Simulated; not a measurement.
# PtF6Zn, r2SCAN: a self-consistent calculation at fixed positions

Program: an electronic-structure code (development build), plane waves with its own PAW datasets. The cell is strained, with displaced atoms. It was generated, and needn't be a real material.

## Input

Lengths are in Å, energies in eV and positions fractional. Keys for the starting density, mixing and convergence are left out.

```yaml
crystal:
  lattice:
    - [2.49033, 4.275469, 0.021684]
    - [-2.451159, 4.252854, 0.030496]
    - [-0.021208, -2.814906, 4.594024]
  atoms:
    - { symbol: Pt, position: [0.985818, 0.015437, 0.996634] }
    - { symbol: F, position: [0.2415, 0.662232, 0.740559] }
    - { symbol: F, position: [0.878663, 0.237843, 0.731965] }
    - { symbol: F, position: [0.665176, 0.866306, 0.754624] }
    - { symbol: F, position: [0.739524, 0.338787, 0.225961] }
    - { symbol: F, position: [0.118874, 0.776225, 0.2559] }
    - { symbol: F, position: [0.354011, 0.154132, 0.284798] }
    - { symbol: Zn, position: [0.471009, 0.520135, 0.489668] }
kpoints:
  mp_grid: { grid: [5, 5, 4], shift: [0.0, 0.5, 0.5] }
magnetization:
  spin_polarized: false
scf:
  occupations: { method: gaussian, width: 0.0819 }
  lower_state_search: "off"
hamiltonian:
  pseudopotentials: { kind: paw }
  xc: r2scan
basis:
  ecutwfc: 500
```

## Result

- Free energy: -20717.9940 eV per cell, -2589.7493 eV per atom (its zero depends on the PAW datasets)
- Energy extrapolated to zero smearing: -20717.9940 eV per cell
- Valence electrons: 72
- k-points at the start of the run: 50
- Spin: not polarised

Electrons near each atom are the smooth valence density's integral over a sphere (radii in Å: Pt 1.40, F 0.96, Zn 1.40). The spheres may overlap, only waves up to 11 Å⁻¹ are summed, and the values aren't ionic charges.

| Atom | Electrons |
|---|---|
| Pt 1 | 18.18 |
| F 2 | 6.82 |
| F 3 | 6.78 |
| F 4 | 6.87 |
| F 5 | 6.87 |
| F 6 | 6.82 |
| F 7 | 6.79 |
| Zn 8 | 12.29 |

Long-wave Fourier components of the smooth valence density, as the integral over the cell of the density times exp(-iG·r), in electrons:

| h k l | d, Å | Re | Im |
|---|---|---|---|
| 0 0 1 | 4.611 | 2.46 | -0.17 |
| 1 0 0 | 4.103 | 5.72 | -0.12 |
| 0 1 0 | 4.081 | 6.18 | -0.62 |
| 1 1 -1 | 4.061 | 3.94 | -0.05 |
| 1 1 0 | 3.650 | 28.7 | 2.13 |
| 1 0 -1 | 3.642 | 27.2 | 2.85 |
| 0 1 -1 | 3.611 | 27.4 | -2.69 |
| 1 0 1 | 2.697 | 11.9 | 5.80 |
| 0 1 1 | 2.697 | 10.1 | -0.58 |
| 1 1 -2 | 2.670 | 12.3 | 2.17 |
| 2 1 -1 | 2.474 | -0.89 | 2.29 |
| 1 -1 0 | 2.471 | 4.76 | 3.09 |
| 1 2 -1 | 2.454 | 5.86 | -0.98 |
| 1 1 1 | 2.334 | 2.10 | -1.56 |

This state isn't known to be the ground state.
